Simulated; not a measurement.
# La2RuO4, PBE: a self-consistent calculation at fixed positions

Program: an electronic-structure code (development build), plane waves with its own PAW datasets. The cell is a known structure type with other elements put in, at an estimated volume. It was generated, and needn't be a real material.

## Input

Lengths are in Å, energies in eV and positions fractional. Keys for the starting density, mixing and convergence are left out.

```yaml
crystal:
  lattice:
    - [0.0, 3.895058, 0.0]
    - [3.895058, 0.0, 0.0]
    - [1.947529, 1.947529, -6.41526]
  atoms:
    - { symbol: La, position: [0.1468, 0.1468, 0.7064] }
    - { symbol: La, position: [0.8532, 0.8532, 0.2936] }
    - { symbol: Ru, position: [0.5, 0.5, 0.0] }
    - { symbol: O, position: [0.5, 0.0, 0.0] }
    - { symbol: O, position: [0.0, 0.5, 0.0] }
    - { symbol: O, position: [0.3389, 0.3389, 0.3222] }
    - { symbol: O, position: [0.6611, 0.6611, 0.6778] }
kpoints:
  mp_grid: { grid: [5, 5, 3], shift: [0.0, 0.0, 0.5] }
magnetization:
  spin_polarized: false
scf:
  occupations: { method: fermi_dirac, width: 0.0242 }
  lower_state_search: "off"
hamiltonian:
  pseudopotentials: { kind: paw }
  xc: pbe
basis:
  ecutwfc: 420
```

## Result

- Free energy: -20654.6538 eV per cell, -2950.6648 eV per atom (its zero depends on the PAW datasets)
- Energy extrapolated to zero smearing: -20654.6526 eV per cell
- Valence electrons: 62
- k-points at the start of the run: 24
- Spin: not polarised

Electrons near each atom are the smooth valence density's integral over a sphere (radii in Å: La 1.40, Ru 1.40, O 0.95). The spheres may overlap, only waves up to 11 Å⁻¹ are summed, and the values aren't ionic charges.

| Atom | Electrons |
|---|---|
| La 1 | 8.20 |
| La 2 | 8.20 |
| Ru 3 | 16.05 |
| O 4 | 5.79 |
| O 5 | 5.79 |
| O 6 | 5.63 |
| O 7 | 5.63 |

Long-wave Fourier components of the smooth valence density, as its integral over the cell times exp(-iG·r), in electrons:

| h k l | d, Å | Re | Im |
|---|---|---|---|
| 0 0 1 | 6.415 | 15.9 | 0.00 |
| 0 1 0 | 3.727 | -9.98 | 0.00 |
| 0 1 1 | 3.727 | -9.98 | 0.00 |
| 1 0 0 | 3.727 | -9.98 | 0.00 |
| 1 0 1 | 3.727 | -9.98 | 0.00 |
| 0 0 2 | 3.208 | 6.03 | 0.00 |
| 0 1 2 | 2.880 | -7.52 | 0.00 |
| 0 1 -1 | 2.880 | -7.52 | 0.00 |
| 1 0 2 | 2.880 | -7.52 | 0.00 |
| 1 0 -1 | 2.880 | -7.52 | 0.00 |
| 1 1 1 | 2.754 | 15.7 | 0.00 |
| 1 -1 0 | 2.754 | 15.7 | 0.00 |
| 1 1 0 | 2.531 | -4.90 | 0.00 |
| 1 1 2 | 2.531 | -4.90 | 0.00 |

This state isn't known to be the ground state.
